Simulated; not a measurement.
# Rb2Bi2P12, PBE: a self-consistent calculation at fixed positions

Program: an electronic-structure code (development build), plane waves with its own PAW datasets. The cell is a known structure type with other elements put in, then strained and with its atoms displaced. It was generated, and needn't be a real material.

## Input

Lengths are in Å, energies in eV and positions fractional. Keys for the starting density, mixing and convergence are left out.

```yaml
crystal:
  lattice:
    - [4.454208, 6.636991, -0.012702]
    - [4.434042, -6.623494, 0.051308]
    - [-0.028113, 0.031198, -6.792256]
  atoms:
    - { symbol: Rb, position: [0.272338, 0.742791, 0.541879] }
    - { symbol: Rb, position: [0.755561, 0.234879, 0.443565] }
    - { symbol: Bi, position: [0.504187, 0.009326, 0.004015] }
    - { symbol: Bi, position: [0.992519, 0.474528, 0.985842] }
    - { symbol: P, position: [0.413534, 0.585989, 0.816021] }
    - { symbol: P, position: [0.061545, 0.894147, 0.867464] }
    - { symbol: P, position: [0.603044, 0.47168, 0.116655] }
    - { symbol: P, position: [0.912719, 0.030075, 0.143425] }
    - { symbol: P, position: [0.737651, 0.955553, 0.765588] }
    - { symbol: P, position: [0.807523, 0.578613, 0.715088] }
    - { symbol: P, position: [0.908243, 0.676041, 0.22993] }
    - { symbol: P, position: [0.600402, 0.862188, 0.221731] }
    - { symbol: P, position: [0.324095, 0.057785, 0.247168] }
    - { symbol: P, position: [0.181681, 0.43825, 0.224079] }
    - { symbol: P, position: [0.056022, 0.315573, 0.768493] }
    - { symbol: P, position: [0.399746, 0.164433, 0.759967] }
kpoints:
  mp_grid: { grid: [3, 3, 3], shift: [0.5, 0.0, 0.5] }
magnetization:
  spin_polarized: false
scf:
  occupations: { method: fermi_dirac }
  lower_state_search: "off"
hamiltonian:
  pseudopotentials: { kind: paw }
  xc: pbe
basis:
  ecutwfc: 420
```

## Result

- Free energy: -40376.0210 eV per cell, -2523.5013 eV per atom (its zero depends on the PAW datasets)
- Energy extrapolated to zero smearing: -40375.8134 eV per cell
- Valence electrons: 108
- k-points at the start of the run: 14
- Spin: not polarised

Electrons near each atom are the smooth valence density's integral over a sphere (radii in Å: Rb 1.40, Bi 1.40, P 1.39). The spheres may overlap, only waves up to 11 Å⁻¹ are summed, and the values aren't ionic charges.

| Atom | Electrons |
|---|---|
| Rb 1 | 7.57 |
| Rb 2 | 7.55 |
| Bi 3 | 13.35 |
| Bi 4 | 13.37 |
| P 5 | 3.94 |
| P 6 | 4.00 |
| P 7 | 3.97 |
| P 8 | 4.11 |
| P 9 | 4.08 |
| P 10 | 4.02 |
| P 11 | 4.19 |
| P 12 | 4.62 |
| P 13 | 4.32 |
| P 14 | 4.32 |
| P 15 | 4.65 |
| P 16 | 4.18 |

Long-wave Fourier components of the smooth valence density, as its integral over the cell times exp(-iG·r), in electrons:

| h k l | d, Å | Re | Im |
|---|---|---|---|
| 1 0 0 | 7.394 | 1.36 | 3.26 |
| 0 1 0 | 7.372 | 1.88 | -0.12 |
| 0 0 1 | 6.792 | 23.5 | 0.93 |
| 1 -1 0 | 6.630 | -29.5 | 3.21 |
| 0 1 -1 | 5.026 | 1.90 | 1.14 |
| 1 0 -1 | 5.006 | -2.14 | -0.21 |
| 1 0 1 | 4.997 | 4.76 | 2.98 |
| 0 1 1 | 4.965 | -0.43 | -4.33 |
| 1 -1 1 | 4.767 | -6.14 | 0.34 |
| 1 -1 -1 | 4.722 | -4.89 | -0.94 |
| 1 1 0 | 4.444 | -16.4 | -0.29 |
| 2 -1 0 | 3.962 | 1.20 | 3.18 |
| 1 -2 0 | 3.953 | -1.54 | -4.76 |
| 1 1 -1 | 3.733 | -25.0 | -1.30 |

This state isn't known to be the ground state.
